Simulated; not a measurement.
# F6MnRb2Na, revPBE: a self-consistent calculation at fixed positions

Program: an electronic-structure code (development build), plane waves with its own PAW datasets. The cell matches entry 1532271 of the Crystallography Open Database, at 1.046 times its volume per atom.

## Input

Lengths are in Å, energies in eV and positions fractional. Keys for the starting density, mixing and convergence are left out.

```yaml
crystal:
  lattice:
    - [0.0, 6.00442, 0.0]
    - [6.00442, 0.0, 0.0]
    - [3.00221, 3.00221, -4.395459]
  atoms:
    - { symbol: F, position: [0.231, 0.231, 0.538] }
    - { symbol: F, position: [0.769, 0.769, 0.462] }
    - { symbol: Mn, position: [0.0, 0.0, 0.0] }
    - { symbol: Rb, position: [0.75, 0.25, 0.5] }
    - { symbol: Rb, position: [0.25, 0.75, 0.5] }
    - { symbol: F, position: [0.221, 0.221, 0.0] }
    - { symbol: F, position: [0.221, 0.779, 0.0] }
    - { symbol: F, position: [0.779, 0.779, 0.0] }
    - { symbol: F, position: [0.779, 0.221, 0.0] }
    - { symbol: Na, position: [0.5, 0.5, 0.0] }
kpoints:
  mp_grid: { grid: [4, 4, 4], shift: [0.0, 0.0, 0.0] }
magnetization:
  spin_polarized: false
scf:
  occupations: { method: fermi_dirac }
  lower_state_search: "off"
hamiltonian:
  pseudopotentials: { kind: paw }
  xc: revpbe
basis:
  ecutwfc: 420
```

## Result

- Free energy: -16802.7791 eV per cell, -1680.2779 eV per atom (its zero depends on the PAW datasets)
- Energy extrapolated to zero smearing: -16802.5920 eV per cell
- Valence electrons: 84
- k-points at the start of the run: 13
- Spin: not polarised

Electrons near each atom are the smooth valence density's integral over a sphere (radii in Å: F 0.96, Mn 1.40, Rb 1.40, Na 1.40). The spheres may overlap, only waves up to 11 Å⁻¹ are summed, and the values aren't ionic charges.

| Atom | Electrons |
|---|---|
| F 1 | 6.69 |
| F 2 | 6.69 |
| Mn 3 | 15.41 |
| Rb 4 | 7.47 |
| Rb 5 | 7.47 |
| F 6 | 6.73 |
| F 7 | 6.73 |
| F 8 | 6.73 |
| F 9 | 6.73 |
| Na 10 | 8.29 |

Long-wave Fourier components of the smooth valence density, as the integral over the cell of the density times exp(-iG·r), in electrons:

| h k l | d, Å | Re | Im |
|---|---|---|---|
| 0 1 0 | 4.958 | 11.2 | 0.00 |
| 0 1 1 | 4.958 | 11.2 | 0.00 |
| 1 0 0 | 4.958 | 11.2 | 0.00 |
| 1 0 1 | 4.958 | 11.2 | 0.00 |
| 0 0 1 | 4.396 | 20.6 | 0.00 |
| 1 1 1 | 4.246 | 21.2 | 0.00 |
| 1 -1 0 | 4.246 | 21.2 | 0.00 |
| 1 1 0 | 3.054 | 15.5 | 0.00 |
| 1 1 2 | 3.054 | 15.5 | 0.00 |
| 1 -1 1 | 3.054 | 15.5 | 0.00 |
| 1 -1 -1 | 3.054 | 15.5 | 0.00 |
| 0 2 1 | 3.002 | 15.7 | 0.00 |
| 2 0 1 | 3.002 | 15.7 | 0.00 |
| 0 1 2 | 2.633 | 3.25 | 0.00 |

This state isn't known to be the ground state. Spin polarisation was switched off, and a magnetic state may lie much lower.
